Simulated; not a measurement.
# Pt4Cd4Sr4, a composed functional: a self-consistent calculation at fixed positions

Program: an electronic-structure code (development build), plane waves with its own PAW datasets. The cell is a known structure type with other elements put in, at an estimated volume, with no exact symmetry. It was generated, and needn't be a real material.

## Input

Lengths are in Å, energies in eV and positions fractional. Keys for the starting density, mixing and convergence are left out.

```yaml
crystal:
  lattice:
    - [7.54790663, -0.00084754, 0.01248205]
    - [-0.00050096, 4.46930939, -0.01155981]
    - [0.01423489, -0.02230296, 8.60065035]
  atoms:
    - { symbol: Pt, position: [0.33337, 0.220044, 0.415999] }
    - { symbol: Pt, position: [0.224964, 0.786872, 0.907193] }
    - { symbol: Pt, position: [0.755002, 0.302256, 0.148454] }
    - { symbol: Pt, position: [0.742384, 0.745402, 0.59809] }
    - { symbol: Cd, position: [0.157854, 0.263155, 0.059051] }
    - { symbol: Cd, position: [0.355976, 0.716167, 0.580225] }
    - { symbol: Cd, position: [0.66025, 0.206142, 0.415074] }
    - { symbol: Cd, position: [0.87894, 0.752448, 0.945393] }
    - { symbol: Sr, position: [0.983819, 0.24889, 0.676052] }
    - { symbol: Sr, position: [0.457229, 0.742691, 0.210078] }
    - { symbol: Sr, position: [0.543499, 0.238063, 0.806408] }
    - { symbol: Sr, position: [0.938758, 0.711102, 0.313734] }
kpoints:
  mp_grid: { grid: [3, 4, 2], shift: [0.5, 0.0, 0.0] }
magnetization:
  spin_polarized: false
scf:
  occupations: { method: fermi_dirac }
  lower_state_search: "off"
hamiltonian:
  pseudopotentials: { kind: paw }
  xc: { exchange: { rpbe: 0.46, slater: 0.54 }, correlation: pbe }
basis:
  ecutwfc: 420
```

## Result

- Free energy: -95825.3391 eV per cell, -7985.4449 eV per atom (its zero depends on the PAW datasets)
- Energy extrapolated to zero smearing: -95825.2616 eV per cell
- Valence electrons: 192
- k-points at the start of the run: 14
- Spin: not polarised

Electrons near each atom are the smooth valence density's integral over a sphere (radii in Å: Pt 1.40, Cd 1.40, Sr 1.40). The spheres may overlap, only waves up to 11 Å⁻¹ are summed, and the values aren't ionic charges.

| Atom | Electrons |
|---|---|
| Pt 1 | 17.04 |
| Pt 2 | 16.97 |
| Pt 3 | 17.05 |
| Pt 4 | 17.00 |
| Cd 5 | 18.84 |
| Cd 6 | 18.86 |
| Cd 7 | 19.19 |
| Cd 8 | 18.81 |
| Sr 9 | 8.10 |
| Sr 10 | 8.14 |
| Sr 11 | 8.04 |
| Sr 12 | 8.20 |

Long-wave Fourier components of the smooth valence density, as its integral over the cell times exp(-iG·r), in electrons:

| h k l | d, Å | Re | Im |
|---|---|---|---|
| 0 0 1 | 8.601 | -3.79 | -4.54 |
| 1 0 0 | 7.548 | -3.81 | 4.88 |
| 1 0 1 | 5.682 | 45.9 | -3.58 |
| 1 0 -1 | 5.664 | 29.7 | -14.2 |
| 0 1 0 | 4.469 | -0.55 | 0.83 |
| 0 0 2 | 4.300 | 34.8 | -1.23 |
| 0 1 -1 | 3.974 | 32.4 | 0.80 |
| 0 1 1 | 3.957 | -38.3 | 5.99 |
| 1 -1 0 | 3.846 | -6.29 | -11.1 |
| 1 1 0 | 3.845 | 0.15 | 5.50 |
| 2 0 0 | 3.774 | -40.6 | 14.5 |
| 1 0 2 | 3.742 | 11.5 | -16.3 |
| 1 0 -2 | 3.731 | -1.50 | -10.1 |
| 1 -1 1 | 3.519 | 0.00 | -2.03 |

This state isn't known to be the ground state.
